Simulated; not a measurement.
# O6PtNa2H6, PBE: a self-consistent calculation at fixed positions

Program: an electronic-structure code (development build), plane waves with its own PAW datasets. The cell is strained, with displaced atoms. It was generated, and needn't be a real material.

## Input

Lengths are in Å, energies in eV and positions fractional. Keys for the starting density, mixing and convergence are left out.

```yaml
crystal:
  lattice:
    - [2.987956, 4.932215, -0.172003]
    - [-2.879216, 4.869434, -0.182359]
    - [0.008445, -0.166837, 4.800681]
  atoms:
    - { symbol: O, position: [0.296472, 0.716638, 0.268814] }
    - { symbol: O, position: [0.973842, 0.301407, 0.231784] }
    - { symbol: O, position: [0.736075, 0.975767, 0.264505] }
    - { symbol: O, position: [0.67917, 0.271555, 0.761391] }
    - { symbol: O, position: [0.031351, 0.686979, 0.749883] }
    - { symbol: O, position: [0.287228, 0.017057, 0.734967] }
    - { symbol: Pt, position: [0.991462, 0.013193, 0.005068] }
    - { symbol: Na, position: [0.339348, 0.331431, 0.996088] }
    - { symbol: Na, position: [0.646215, 0.700912, 0.019728] }
    - { symbol: H, position: [0.349975, 0.79223, 0.408566] }
    - { symbol: H, position: [0.860979, 0.347809, 0.386485] }
    - { symbol: H, position: [0.799001, 0.852971, 0.40379] }
    - { symbol: H, position: [0.656865, 0.197122, 0.601024] }
    - { symbol: H, position: [0.155902, 0.652062, 0.586163] }
    - { symbol: H, position: [0.189266, 0.153451, 0.607195] }
kpoints:
  mp_grid: { grid: [4, 4, 4], shift: [0.0, 0.0, 0.5] }
magnetization:
  spin_polarized: false
scf:
  occupations: { method: fermi_dirac }
  lower_state_search: "off"
hamiltonian:
  pseudopotentials: { kind: paw }
  xc: pbe
basis:
  ecutwfc: 420
```

## Result

- Free energy: -18995.3506 eV per cell, -1266.3567 eV per atom (its zero depends on the PAW datasets)
- Energy extrapolated to zero smearing: -18995.3504 eV per cell
- Valence electrons: 78
- k-points at the start of the run: 32
- Spin: not polarised

Electrons near each atom are the smooth valence density's integral over a sphere (radii in Å: O 0.95, Pt 1.40, Na 1.40, H 0.66). The spheres may overlap, only waves up to 11 Å⁻¹ are summed, and the values aren't ionic charges.

| Atom | Electrons |
|---|---|
| O 1 | 5.87 |
| O 2 | 5.94 |
| O 3 | 5.88 |
| O 4 | 5.91 |
| O 5 | 5.77 |
| O 6 | 5.81 |
| Pt 7 | 17.26 |
| Na 8 | 8.53 |
| Na 9 | 8.48 |
| H 10 | 1.29 |
| H 11 | 1.09 |
| H 12 | 1.18 |
| H 13 | 1.30 |
| H 14 | 0.89 |
| H 15 | 1.11 |

Long-wave Fourier components of the smooth valence density, as its integral over the cell times exp(-iG·r), in electrons:

| h k l | d, Å | Re | Im |
|---|---|---|---|
| 1 0 0 | 5.080 | 11.4 | -0.03 |
| 0 1 0 | 4.983 | 13.8 | -0.51 |
| 1 1 0 | 4.891 | 12.4 | 1.42 |
| 0 0 1 | 4.792 | 25.6 | -1.13 |
| 1 1 -1 | 3.551 | 7.89 | 0.49 |
| 1 0 -1 | 3.544 | 0.55 | 2.65 |
| 0 1 -1 | 3.525 | 1.67 | -1.96 |
| 1 0 1 | 3.430 | 7.90 | -0.14 |
| 0 1 1 | 3.386 | 8.13 | -2.09 |
| 1 1 1 | 3.308 | 0.21 | -1.10 |
| 1 -1 0 | 2.933 | 9.64 | 3.43 |
| 2 1 0 | 2.877 | 9.82 | 0.01 |
| 1 2 0 | 2.824 | 11.0 | -3.30 |
| 2 0 0 | 2.540 | -2.44 | 0.52 |

This state isn't known to be the ground state.
